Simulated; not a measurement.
# Rb2I6Pd, a composed functional: a self-consistent calculation at fixed positions

Program: an electronic-structure code (development build), plane waves with its own PAW datasets. The cell is a known structure type with other elements put in, at an estimated volume. It was generated, and needn't be a real material.

## Input

Lengths are in Å, energies in eV and positions fractional. Keys for the starting density, mixing and convergence are left out.

```yaml
crystal:
  lattice:
    - [0.0, 5.695199, 5.695199]
    - [5.695199, 0.0, 5.695199]
    - [5.695199, 5.695199, 0.0]
  atoms:
    - { symbol: Rb, position: [0.25, 0.25, 0.25] }
    - { symbol: Rb, position: [0.75, 0.75, 0.75] }
    - { symbol: I, position: [0.2392, 0.2392, 0.7608] }
    - { symbol: I, position: [0.7608, 0.7608, 0.2392] }
    - { symbol: I, position: [0.7608, 0.2392, 0.2392] }
    - { symbol: I, position: [0.2392, 0.7608, 0.7608] }
    - { symbol: I, position: [0.2392, 0.7608, 0.2392] }
    - { symbol: I, position: [0.7608, 0.2392, 0.7608] }
    - { symbol: Pd, position: [0.0, 0.0, 0.0] }
kpoints:
  mp_grid: { grid: [2, 2, 2], shift: [0, 0, 0] }
magnetization:
  spin_polarized: false
scf:
  occupations: { method: fermi_dirac }
hamiltonian:
  pseudopotentials: { kind: paw }
  xc: { preset: r2scan0, exx: 0.376 }
basis:
  ecutwfc: 500
```

## Result

The hybrid ran on the mesh above. Its free energy and density were then corrected to a 3×3×3 mesh, by adding the change that an r2SCAN run showed between the two meshes.

- Free energy: -58716.4857 eV per cell, -6524.0540 eV per atom (its zero depends on the PAW datasets)
- Valence electrons: 138
- k-points at the start of the run: 3
- Spin: not polarised

Electrons near each atom are the smooth valence density's integral over a sphere (radii in Å: Rb 1.40, I 1.40, Pd 1.40). The spheres may overlap, only waves up to 11 Å⁻¹ are summed, and the values aren't ionic charges.

| Atom | Electrons |
|---|---|
| Rb 1 | 7.42 |
| Rb 2 | 7.42 |
| I 3 | 15.06 |
| I 4 | 15.06 |
| I 5 | 15.06 |
| I 6 | 15.06 |
| I 7 | 15.06 |
| I 8 | 15.06 |
| Pd 9 | 17.20 |

Long-wave Fourier components of the smooth valence density, as its integral over the cell times exp(-iG·r), in electrons:

| h k l | d, Å | Re | Im |
|---|---|---|---|
| 0 0 1 | 6.576 | 22.4 | 0.00 |
| 0 1 0 | 6.576 | 22.4 | 0.00 |
| 1 0 0 | 6.576 | 22.4 | 0.00 |
| 1 1 1 | 6.576 | 22.4 | 0.00 |
| 0 1 1 | 5.695 | 30.9 | 0.00 |
| 1 0 1 | 5.695 | 30.9 | 0.00 |
| 1 1 0 | 5.695 | 30.9 | 0.00 |
| 1 2 1 | 4.027 | 0.21 | 0.00 |
| 2 1 1 | 4.027 | 0.21 | 0.00 |
| 0 1 -1 | 4.027 | 0.21 | 0.00 |
| 1 0 -1 | 4.027 | 0.21 | 0.00 |
| 1 1 2 | 4.027 | 0.21 | 0.00 |
| 1 -1 0 | 4.027 | 0.21 | 0.00 |
| 0 1 2 | 3.434 | 11.2 | 0.00 |

This state isn't known to be the ground state.
